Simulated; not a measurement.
# Ni4Eu2Ga6, r2SCAN: a self-consistent calculation at fixed positions

Program: an electronic-structure code (development build), plane waves with its own PAW datasets. The cell is a known structure type with other elements put in, at an estimated volume. It was generated, and needn't be a real material.

## Input

Lengths are in Å, energies in eV and positions fractional. Keys for the starting density, mixing and convergence are left out.

```yaml
crystal:
  lattice:
    - [5.07634, 3.855632, 0.0]
    - [5.07634, -3.855632, 0.0]
    - [0.0, 0.0, -5.204677]
  atoms:
    - { symbol: Ni, position: [0.209, 0.209, 0.0] }
    - { symbol: Ni, position: [0.791, 0.791, 0.5] }
    - { symbol: Ni, position: [0.791, 0.791, 0.0] }
    - { symbol: Ni, position: [0.209, 0.209, 0.5] }
    - { symbol: Eu, position: [0.337, 0.663, 0.75] }
    - { symbol: Eu, position: [0.663, 0.337, 0.25] }
    - { symbol: Ga, position: [0.551, 0.079, 0.75] }
    - { symbol: Ga, position: [0.449, 0.921, 0.25] }
    - { symbol: Ga, position: [0.079, 0.551, 0.25] }
    - { symbol: Ga, position: [0.921, 0.449, 0.75] }
    - { symbol: Ga, position: [0.935, 0.065, 0.75] }
    - { symbol: Ga, position: [0.065, 0.935, 0.25] }
kpoints:
  mp_grid: { grid: [3, 3, 4], shift: [0.0, 0.0, 0.0] }
magnetization:
  spin_polarized: false
scf:
  occupations: { method: tetrahedron }
hamiltonian:
  pseudopotentials: { kind: paw }
  xc: r2scan
basis:
  ecutwfc: 500
```

## Result

- Free energy: -63674.3770 eV per cell, -5306.1981 eV per atom (its zero depends on the PAW datasets)
- Valence electrons: 184
- k-points at the start of the run: 19 (the crystal's symmetry wasn't imposed)
- Spin: not polarised

Electrons near each atom are the smooth valence density's integral over a sphere (radii in Å: Ni 1.38, Eu 1.40, Ga 1.40). The spheres may overlap, only waves up to 11 Å⁻¹ are summed, and the values aren't ionic charges.

| Atom | Electrons |
|---|---|
| Ni 1 | 17.84 |
| Ni 2 | 17.84 |
| Ni 3 | 17.84 |
| Ni 4 | 17.84 |
| Eu 5 | 14.62 |
| Eu 6 | 14.62 |
| Ga 7 | 12.28 |
| Ga 8 | 12.28 |
| Ga 9 | 12.28 |
| Ga 10 | 12.28 |
| Ga 11 | 12.37 |
| Ga 12 | 12.37 |

Long-wave Fourier components of the smooth valence density, as its integral over the cell times exp(-iG·r), in electrons:

| h k l | d, Å | Re | Im |
|---|---|---|---|
| 1 0 0 | 6.141 | 22.0 | 0.00 |
| 0 1 0 | 6.141 | 22.0 | 0.00 |
| 1 1 0 | 5.076 | -38.1 | 0.00 |
| 0 1 1 | 3.970 | 4.53 | 0.00 |
| 0 1 -1 | 3.970 | -4.53 | 0.00 |
| 1 0 1 | 3.970 | -4.53 | 0.00 |
| 1 0 -1 | 3.970 | 4.53 | 0.00 |
| 1 -1 0 | 3.856 | 23.4 | 0.00 |
| 1 2 0 | 3.099 | -28.7 | 0.00 |
| 2 1 0 | 3.099 | -28.7 | 0.00 |
| 1 -1 1 | 3.098 | -24.4 | 0.00 |
| 1 -1 -1 | 3.098 | 24.4 | 0.00 |
| 2 0 0 | 3.070 | -19.7 | 0.00 |
| 0 2 0 | 3.070 | -19.7 | 0.00 |

This state isn't known to be the ground state.
